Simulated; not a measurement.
# Ag2As4Ce2, PBE: a self-consistent calculation at fixed positions

Program: an electronic-structure code (development build), plane waves with its own PAW datasets. The cell is strained, with displaced atoms. It was generated, and needn't be a real material.

## Input

Lengths are in Å, energies in eV and positions fractional. Keys for the starting density, mixing and convergence are left out.

```yaml
crystal:
  lattice:
    - [3.898103, 0.006357, -0.002701]
    - [0.006357, 4.098677, -0.009848]
    - [-0.006973, -0.025423, 9.761914]
  atoms:
    - { symbol: Ag, position: [0.723497, 0.268214, 0.0086], spin: 0.0 }
    - { symbol: Ag, position: [0.23946, 0.746212, 0.003222], spin: 0.0 }
    - { symbol: As, position: [0.239082, 0.246632, 0.172128], spin: 0.0 }
    - { symbol: As, position: [0.729735, 0.767621, 0.832291], spin: 0.0 }
    - { symbol: Ce, position: [0.245432, 0.242844, 0.737301], spin: 1.0 }
    - { symbol: Ce, position: [0.757409, 0.764219, 0.261723], spin: -1.0 }
    - { symbol: As, position: [0.765869, 0.234749, 0.505614], spin: 0.0 }
    - { symbol: As, position: [0.230296, 0.730091, 0.504131], spin: 0.0 }
kpoints:
  mp_grid: { grid: [5, 5, 2], shift: [0.0, 0.0, 0.5] }
magnetization:
  spin_polarized: true
scf:
  occupations: { method: fermi_dirac, width: 0.0861 }
hamiltonian:
  pseudopotentials: { kind: paw }
  xc: pbe
basis:
  ecutwfc: 420
```

## Result

- Free energy: -47762.1527 eV per cell, -5970.2691 eV per atom (its zero depends on the PAW datasets)
- Energy extrapolated to zero smearing: -47762.0352 eV per cell
- Valence electrons: 122
- k-points at the start of the run: 25
- Spin: collinear
- Total spin moment of the cell: about -0.1 μB

Electrons near each atom are the smooth valence density's integral over a sphere (radii in Å: Ag 1.40, As 1.40, Ce 1.40). The spheres may overlap, only waves up to 11 Å⁻¹ are summed, and the values aren't ionic charges. The spin moments are the program's own, from other spheres that don't overlap.

| Atom | Electrons | Spin moment, μB |
|---|---|---|
| Ag 1 | 18.42 | 0.00 |
| Ag 2 | 18.41 | 0.00 |
| As 3 | 14.41 | 0.01 |
| As 4 | 14.35 | -0.01 |
| Ce 5 | 9.44 | 0.40 |
| Ce 6 | 9.43 | -0.45 |
| As 7 | 14.05 | 0.00 |
| As 8 | 14.04 | 0.00 |

Long-wave Fourier components of the smooth valence density, as its integral over the cell times exp(-iG·r), in electrons:

| h k l | d, Å | Re | Im |
|---|---|---|---|
| 0 0 1 | 9.762 | 19.8 | -0.67 |
| 0 0 2 | 4.881 | 27.7 | -3.66 |
| 0 1 0 | 4.099 | 0.10 | -0.04 |
| 1 0 0 | 3.898 | 0.94 | -0.22 |
| 0 1 -1 | 3.786 | 6.86 | -0.27 |
| 0 1 1 | 3.772 | -8.86 | 1.15 |
| 1 0 -1 | 3.622 | 2.99 | 1.95 |
| 1 0 1 | 3.618 | -11.6 | -1.79 |
| 0 0 3 | 3.254 | -13.3 | -0.13 |
| 0 1 -2 | 3.147 | 16.6 | -0.37 |
| 0 1 2 | 3.131 | -23.5 | 1.66 |
| 1 0 -2 | 3.048 | 18.4 | 1.94 |
| 1 0 2 | 3.044 | -16.6 | -1.33 |
| 1 1 0 | 2.829 | 15.7 | 3.30 |

This state isn't known to be the ground state. An open f shell has many self-consistent states, and a run often ends in a higher one.
